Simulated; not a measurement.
# Bi4MnS7, r2SCAN: a self-consistent calculation at fixed positions

Program: an electronic-structure code (development build), plane waves with its own PAW datasets. The cell is strained, with displaced atoms. It was generated, and needn't be a real material.

## Input

Lengths are in Å, energies in eV and positions fractional. Keys for the starting density, mixing and convergence are left out.

```yaml
crystal:
  lattice:
    - [0.051564, 3.972775, -0.030883]
    - [6.397264, -1.902508, 0.069608]
    - [2.900921, 0.128137, -11.155999]
  atoms:
    - { symbol: Bi, position: [0.088692, 0.226215, 0.067464] }
    - { symbol: Bi, position: [0.874783, 0.798873, 0.883159] }
    - { symbol: Bi, position: [0.322322, 0.674793, 0.304948] }
    - { symbol: Bi, position: [0.702258, 0.36676, 0.641467] }
    - { symbol: Mn, position: [0.999996, 0.002976, 0.534272] }
    - { symbol: S, position: [0.983346, 0.915368, 0.332612] }
    - { symbol: S, position: [0.075565, 0.038276, 0.695327] }
    - { symbol: S, position: [0.21401, 0.478245, 0.898692] }
    - { symbol: S, position: [0.807282, 0.451886, 0.149882] }
    - { symbol: S, position: [0.302886, 0.670759, 0.539185] }
    - { symbol: S, position: [0.671574, 0.304349, 0.446512] }
    - { symbol: S, position: [0.551775, 0.016094, 0.00937] }
kpoints:
  mp_grid: { grid: [5, 3, 2], shift: [0.5, 0.5, 0.0] }
magnetization:
  spin_polarized: false
scf:
  occupations: { method: fermi_dirac }
  lower_state_search: "off"
hamiltonian:
  pseudopotentials: { kind: paw }
  xc: r2scan
basis:
  ecutwfc: 500
```

## Result

- Free energy: -59886.9032 eV per cell, -4990.5753 eV per atom (its zero depends on the PAW datasets)
- Energy extrapolated to zero smearing: -59886.7972 eV per cell
- Valence electrons: 117
- k-points at the start of the run: 16
- Spin: not polarised

Electrons near each atom are the smooth valence density's integral over a sphere (radii in Å: Bi 1.40, Mn 1.40, S 1.32). The spheres may overlap, only waves up to 11 Å⁻¹ are summed, and the values aren't ionic charges.

| Atom | Electrons |
|---|---|
| Bi 1 | 13.12 |
| Bi 2 | 12.76 |
| Bi 3 | 12.68 |
| Bi 4 | 12.76 |
| Mn 5 | 14.58 |
| S 6 | 5.40 |
| S 7 | 5.87 |
| S 8 | 5.55 |
| S 9 | 5.34 |
| S 10 | 5.28 |
| S 11 | 5.33 |
| S 12 | 5.41 |

Long-wave Fourier components of the smooth valence density, as its integral over the cell times exp(-iG·r), in electrons:

| h k l | d, Å | Re | Im |
|---|---|---|---|
| 0 0 1 | 11.179 | -6.44 | 2.73 |
| 0 1 0 | 6.229 | 5.37 | -0.61 |
| 0 1 1 | 6.109 | 1.12 | 2.23 |
| 0 0 2 | 5.590 | 16.0 | -5.52 |
| 0 1 -1 | 4.953 | -7.60 | -6.99 |
| 0 1 2 | 4.777 | -17.6 | -11.8 |
| 1 0 0 | 3.807 | 22.3 | 1.80 |
| 1 -1 0 | 3.761 | 11.7 | 1.69 |
| 0 1 -2 | 3.733 | 40.9 | -11.1 |
| 0 0 3 | 3.726 | 5.52 | 14.0 |
| 1 0 1 | 3.707 | -11.0 | 3.76 |
| 1 -1 -1 | 3.629 | -10.5 | -0.93 |
| 0 1 3 | 3.608 | -26.1 | -6.98 |
| 1 0 -1 | 3.509 | 14.5 | -6.37 |

This state isn't known to be the ground state.
